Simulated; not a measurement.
# HC, PBE: a self-consistent calculation at fixed positions

Program: an electronic-structure code (development build), plane waves with its own PAW datasets. The cell is a known structure type with other elements put in, then strained and with its atoms displaced. It was generated, and needn't be a real material.

## Input

Lengths are in Å, energies in eV and positions fractional. Keys for the starting density, mixing and convergence are left out.

```yaml
crystal:
  lattice:
    - [0.018669, 1.897188, 1.884862]
    - [1.884197, 0.009358, 1.894173]
    - [1.883109, 1.905411, 0.010446]
  atoms:
    - { symbol: H, position: [0.049145, 0.017336, 0.977838] }
    - { symbol: C, position: [0.515866, 0.479668, 0.47386] }
kpoints:
  mp_grid: { grid: [8, 8, 8], shift: [0.0, 0.5, 0.5] }
magnetization:
  spin_polarized: false
scf:
  occupations: { method: fermi_dirac }
  lower_state_search: "off"
hamiltonian:
  pseudopotentials: { kind: paw }
  xc: pbe
basis:
  ecutwfc: 420
```

## Result

- Free energy: -261.0537 eV per cell, -130.5268 eV per atom (its zero depends on the PAW datasets)
- Energy extrapolated to zero smearing: -261.0458 eV per cell
- Valence electrons: 5
- k-points at the start of the run: 256
- Spin: not polarised

Electrons near each atom are the smooth valence density's integral over a sphere (radii in Å: H 0.66, C 1.06). The spheres may overlap, only waves up to 11 Å⁻¹ are summed, and the values aren't ionic charges.

| Atom | Electrons |
|---|---|
| H 1 | 0.51 |
| C 2 | 3.11 |

Long-wave Fourier components of the smooth valence density, as the integral over the cell of the density times exp(-iG·r), in electrons:

| h k l | d, Å | Re | Im |
|---|---|---|---|
| 1 1 1 | 2.192 | -0.90 | -0.36 |
| 0 1 0 | 2.177 | -0.89 | -0.21 |
| 0 0 1 | 2.175 | -0.88 | -0.16 |
| 1 0 0 | 2.163 | -0.89 | 0.01 |
| 1 0 1 | 1.897 | 1.19 | 0.00 |
| 1 1 0 | 1.884 | 1.14 | -0.12 |
| 0 1 1 | 1.874 | 1.13 | 0.24 |
| 1 1 2 | 1.339 | 0.35 | 0.05 |
| 2 1 1 | 1.337 | 0.33 | -0.06 |
| 0 1 -1 | 1.336 | 0.35 | -0.04 |
| 1 2 1 | 1.336 | 0.33 | 0.01 |
| 1 -1 0 | 1.327 | 0.34 | -0.07 |
| 1 0 -1 | 1.322 | 0.32 | -0.11 |
| 2 1 2 | 1.146 | -0.01 | -0.06 |

This state isn't known to be the ground state.
